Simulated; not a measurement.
# Tm2SbMnO6, a composed functional: a self-consistent calculation at fixed positions

Program: an electronic-structure code (development build), plane waves with its own PAW datasets. The cell is a known structure type with other elements put in, at an estimated volume. It was generated, and needn't be a real material.

## Input

Lengths are in Å, energies in eV and positions fractional. Keys for the starting density, mixing and convergence are left out.

```yaml
crystal:
  lattice:
    - [0.0, 5.345454, 0.0]
    - [5.345454, 0.0, 0.0]
    - [2.672727, 2.672727, -3.888175]
  atoms:
    - { symbol: Tm, position: [0.258, 0.758, 0.484] }
    - { symbol: Tm, position: [0.758, 0.258, 0.484] }
    - { symbol: Sb, position: [0.001, 0.001, 0.998] }
    - { symbol: Mn, position: [0.496, 0.496, 0.008] }
    - { symbol: O, position: [0.767, 0.767, 0.466] }
    - { symbol: O, position: [0.232, 0.232, 0.536] }
    - { symbol: O, position: [0.263, 0.263, 0.956] }
    - { symbol: O, position: [0.263, 0.781, 0.956] }
    - { symbol: O, position: [0.781, 0.781, 0.956] }
    - { symbol: O, position: [0.781, 0.263, 0.956] }
kpoints:
  mp_grid: { grid: [4, 4, 5], shift: [0.0, 0.0, 0.0] }
magnetization:
  spin_polarized: false
scf:
  occupations: { method: tetrahedron }
  lower_state_search: "off"
hamiltonian:
  pseudopotentials: { kind: paw }
  xc: { exchange: { slater: 0.89, rpw86: 0.11 }, correlation: pbe }
basis:
  ecutwfc: 420
```

## Result

- Free energy: -38724.1035 eV per cell, -3872.4103 eV per atom (its zero depends on the PAW datasets)
- Valence electrons: 112
- k-points at the start of the run: 27
- Spin: not polarised

Electrons near each atom are the smooth valence density's integral over a sphere (radii in Å: Tm 1.40, Sb 1.40, Mn 1.40, O 0.95). The spheres may overlap, only waves up to 11 Å⁻¹ are summed, and the values aren't ionic charges.

| Atom | Electrons |
|---|---|
| Tm 1 | 20.83 |
| Tm 2 | 20.83 |
| Sb 3 | 15.85 |
| Mn 4 | 15.25 |
| O 5 | 5.78 |
| O 6 | 5.82 |
| O 7 | 5.79 |
| O 8 | 5.79 |
| O 9 | 5.79 |
| O 10 | 5.79 |

Long-wave Fourier components of the smooth valence density, as its integral over the cell times exp(-iG·r), in electrons:

| h k l | d, Å | Re | Im |
|---|---|---|---|
| 0 1 0 | 4.405 | 1.17 | -0.57 |
| 0 1 1 | 4.405 | 1.17 | 0.57 |
| 1 0 0 | 4.405 | 1.17 | -0.57 |
| 1 0 1 | 4.405 | 1.17 | 0.57 |
| 0 0 1 | 3.888 | -3.80 | 1.56 |
| 1 1 1 | 3.780 | -3.39 | 0.00 |
| 1 -1 0 | 3.780 | -3.39 | 0.00 |
| 1 1 0 | 2.710 | 39.2 | -2.63 |
| 1 1 2 | 2.710 | 39.2 | 2.63 |
| 1 -1 1 | 2.710 | 39.2 | 2.63 |
| 1 -1 -1 | 2.710 | 39.2 | -2.63 |
| 0 2 1 | 2.673 | 38.9 | 0.00 |
| 2 0 1 | 2.673 | 38.9 | 0.00 |
| 0 1 2 | 2.332 | -3.22 | 1.15 |

This state isn't known to be the ground state.
